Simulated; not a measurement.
# SbSc, a composed functional: a self-consistent calculation at fixed positions

Program: an electronic-structure code (development build), plane waves with its own PAW datasets. The cell is a crystal's, with a point defect. It was generated, and needn't be a real material.

## Input

Lengths are in Å, energies in eV and positions fractional. Keys for the starting density, mixing and convergence are left out.

```yaml
crystal:
  lattice:
    - [-0.010617, 2.831903, 2.807471]
    - [2.837055, -0.005722, 2.802576]
    - [2.828469, 2.818423, 0.002863]
  atoms:
    - { symbol: Sb, position: [0.515437, 0.501475, 0.455858] }
    - { symbol: Sc, position: [0.00221, 0.99782, 0.986087] }
kpoints:
  mp_grid: { grid: [3, 3, 3], shift: [0, 0, 0] }
magnetization:
  spin_polarized: false
scf:
  occupations: { method: fermi_dirac, width: 0.1441 }
hamiltonian:
  pseudopotentials: { kind: paw }
  xc: { preset: r2scan0, exx: 0.16 }
basis:
  ecutwfc: 500
```

## Result

The hybrid ran on the mesh above. Its free energy and density were then corrected to a 6×6×6 mesh, by adding the change that an r2SCAN run showed between the two meshes.

- Free energy: -8641.2983 eV per cell, -4320.6492 eV per atom (its zero depends on the PAW datasets)
- Valence electrons: 26
- k-points at the start of the run: 14
- Spin: not polarised

Electrons near each atom are the smooth valence density's integral over a sphere (radii in Å: Sb 1.40, Sc 1.40). The spheres may overlap, only waves up to 11 Å⁻¹ are summed, and the values aren't ionic charges.

| Atom | Electrons |
|---|---|
| Sb 1 | 13.48 |
| Sc 2 | 9.60 |

Long-wave Fourier components of the smooth valence density, as the integral over the cell of the density times exp(-iG·r), in electrons:

| h k l | d, Å | Re | Im |
|---|---|---|---|
| 1 0 0 | 3.271 | -2.84 | 0.84 |
| 0 1 0 | 3.263 | -2.88 | 0.18 |
| 1 1 1 | 3.255 | -2.76 | -1.05 |
| 0 0 1 | 3.250 | -2.53 | -2.05 |
| 0 1 1 | 2.838 | 14.1 | 2.86 |
| 1 0 1 | 2.828 | 14.2 | 1.95 |
| 1 1 0 | 2.804 | 14.2 | -0.89 |
| 1 -1 0 | 2.010 | 9.90 | -0.62 |
| 1 1 2 | 1.996 | 9.20 | 3.21 |
| 1 0 -1 | 1.995 | 9.41 | -2.53 |
| 1 2 1 | 1.994 | 9.72 | 1.34 |
| 2 1 1 | 1.994 | 9.80 | 0.72 |
| 0 1 -1 | 1.988 | 9.54 | -1.94 |
| 1 -1 -1 | 1.713 | -1.22 | 1.31 |

This state isn't known to be the ground state.
